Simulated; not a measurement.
# Cl2H2Ca2, a composed functional: a self-consistent calculation at fixed positions

Program: an electronic-structure code (development build), plane waves with its own PAW datasets. The cell is a slab in vacuum. It was generated, and needn't be a real material.

## Input

Lengths are in Å, energies in eV and positions fractional. Keys for the starting density, mixing and convergence are left out.

```yaml
crystal:
  lattice:
    - [3.760457, 0.0, 0.0]
    - [0.015359, 3.684509, 0.0]
    - [0.0, 0.0, 15.931779]
  atoms:
    - { symbol: Cl, position: [0.236335, 0.227554, 0.057172] }
    - { symbol: Cl, position: [0.755455, 0.751532, 0.352571] }
    - { symbol: H, position: [0.751761, 0.221249, 0.207397] }
    - { symbol: H, position: [0.242834, 0.758321, 0.206402] }
    - { symbol: Ca, position: [0.236677, 0.236863, 0.286519] }
    - { symbol: Ca, position: [0.725545, 0.763788, 0.126094] }
kpoints:
  mp_grid: { grid: [5, 5, 1], shift: [0.0, 0.5, 0.0] }
magnetization:
  spin_polarized: false
scf:
  occupations: { method: cold, width: 0.0854 }
  lower_state_search: "off"
hamiltonian:
  pseudopotentials: { kind: paw }
  xc: { exchange: r2scan, correlation: pbe }
basis:
  ecutwfc: 500
```

## Result

- Free energy: -5853.1732 eV per cell, -975.5289 eV per atom (its zero depends on the PAW datasets)
- Energy extrapolated to zero smearing: -5853.1732 eV per cell
- Valence electrons: 36
- k-points at the start of the run: 13
- Spin: not polarised

Electrons near each atom are the smooth valence density's integral over a sphere (radii in Å: Cl 1.28, H 0.66, Ca 1.40). The spheres may overlap, only waves up to 11 Å⁻¹ are summed, and the values aren't ionic charges.

| Atom | Electrons |
|---|---|
| Cl 1 | 6.30 |
| Cl 2 | 6.31 |
| H 3 | 0.71 |
| H 4 | 0.71 |
| Ca 5 | 8.45 |
| Ca 6 | 8.44 |

Long-wave Fourier components of the smooth valence density, as the integral over the cell of the density times exp(-iG·r), in electrons:

| h k l | d, Å | Re | Im |
|---|---|---|---|
| 0 0 1 | 15.932 | 7.43 | -26.1 |
| 0 0 2 | 7.966 | -6.84 | -4.09 |
| 0 0 3 | 5.311 | 5.76 | -4.91 |
| 0 0 4 | 3.983 | -5.16 | -10.8 |
| 1 0 0 | 3.760 | 0.15 | -0.04 |
| 0 1 0 | 3.684 | 2.02 | 0.06 |
| 1 0 1 | 3.660 | -0.22 | -1.17 |
| 1 0 -1 | 3.660 | -0.86 | -0.91 |
| 0 1 1 | 3.590 | 1.25 | -2.28 |
| 0 1 -1 | 3.590 | 0.54 | 0.48 |
| 1 0 2 | 3.401 | 1.75 | 2.16 |
| 1 0 -2 | 3.401 | -2.27 | 0.04 |
| 0 1 2 | 3.344 | 1.92 | 0.38 |
| 0 1 -2 | 3.344 | -2.33 | 1.90 |

This state isn't known to be the ground state.
